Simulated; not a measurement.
# O4Na2Tl2, PBE: a self-consistent calculation at fixed positions

Program: an electronic-structure code (development build), plane waves with its own PAW datasets. The cell is strained, with displaced atoms. It was generated, and needn't be a real material.

## Input

Lengths are in Å, energies in eV and positions fractional. Keys for the starting density, mixing and convergence are left out.

```yaml
crystal:
  lattice:
    - [5.058939, 2.951822, -0.021946]
    - [-1.671658, 2.926438, 0.091374]
    - [-0.100352, -1.835672, 5.674356]
  atoms:
    - { symbol: O, position: [0.107807, 0.378763, 0.742763] }
    - { symbol: O, position: [0.629056, 0.859906, 0.735457] }
    - { symbol: O, position: [0.391712, 0.138105, 0.260781] }
    - { symbol: O, position: [0.872848, 0.609348, 0.245809] }
    - { symbol: Na, position: [0.251358, 0.7946, 0.508863] }
    - { symbol: Na, position: [0.752559, 0.238958, 0.494402] }
    - { symbol: Tl, position: [0.014175, 0.006472, 0.007513] }
    - { symbol: Tl, position: [0.495179, 0.483589, 0.995254] }
kpoints:
  mp_grid: { grid: [3, 6, 3], shift: [0.0, 0.0, 0.0] }
magnetization:
  spin_polarized: false
scf:
  occupations: { method: fermi_dirac }
  lower_state_search: "off"
hamiltonian:
  pseudopotentials: { kind: paw }
  xc: pbe
basis:
  ecutwfc: 420
```

## Result

- Free energy: -28128.5268 eV per cell, -3516.0659 eV per atom (its zero depends on the PAW datasets)
- Energy extrapolated to zero smearing: -28128.5207 eV per cell
- Valence electrons: 68
- k-points at the start of the run: 28
- Spin: not polarised

Electrons near each atom are the smooth valence density's integral over a sphere (radii in Å: O 0.95, Na 1.40, Tl 1.40). The spheres may overlap, only waves up to 11 Å⁻¹ are summed, and the values aren't ionic charges.

| Atom | Electrons |
|---|---|
| O 1 | 5.51 |
| O 2 | 5.48 |
| O 3 | 5.51 |
| O 4 | 5.50 |
| Na 5 | 8.42 |
| Na 6 | 8.49 |
| Tl 7 | 11.15 |
| Tl 8 | 11.14 |

Long-wave Fourier components of the smooth valence density, as the integral over the cell of the density times exp(-iG·r), in electrons:

| h k l | d, Å | Re | Im |
|---|---|---|---|
| 1 0 0 | 5.766 | 0.07 | -0.18 |
| 0 0 1 | 5.710 | 3.95 | -0.01 |
| 1 0 -1 | 4.469 | -0.17 | -1.18 |
| 1 0 1 | 3.741 | 1.00 | -0.70 |
| 0 1 0 | 3.277 | 1.40 | -1.55 |
| 0 1 -1 | 3.183 | -1.19 | -0.35 |
| 1 -1 0 | 2.890 | -0.20 | -2.05 |
| 2 0 0 | 2.883 | 1.47 | -0.43 |
| 1 1 -1 | 2.869 | -0.07 | 1.57 |
| 0 0 2 | 2.855 | 8.83 | -1.32 |
| 1 1 0 | 2.810 | 8.40 | -1.82 |
| 2 0 -1 | 2.777 | 8.68 | -0.34 |
| 1 0 -2 | 2.759 | 0.29 | -0.16 |
| 1 -1 1 | 2.712 | 8.38 | 0.21 |

This state isn't known to be the ground state.
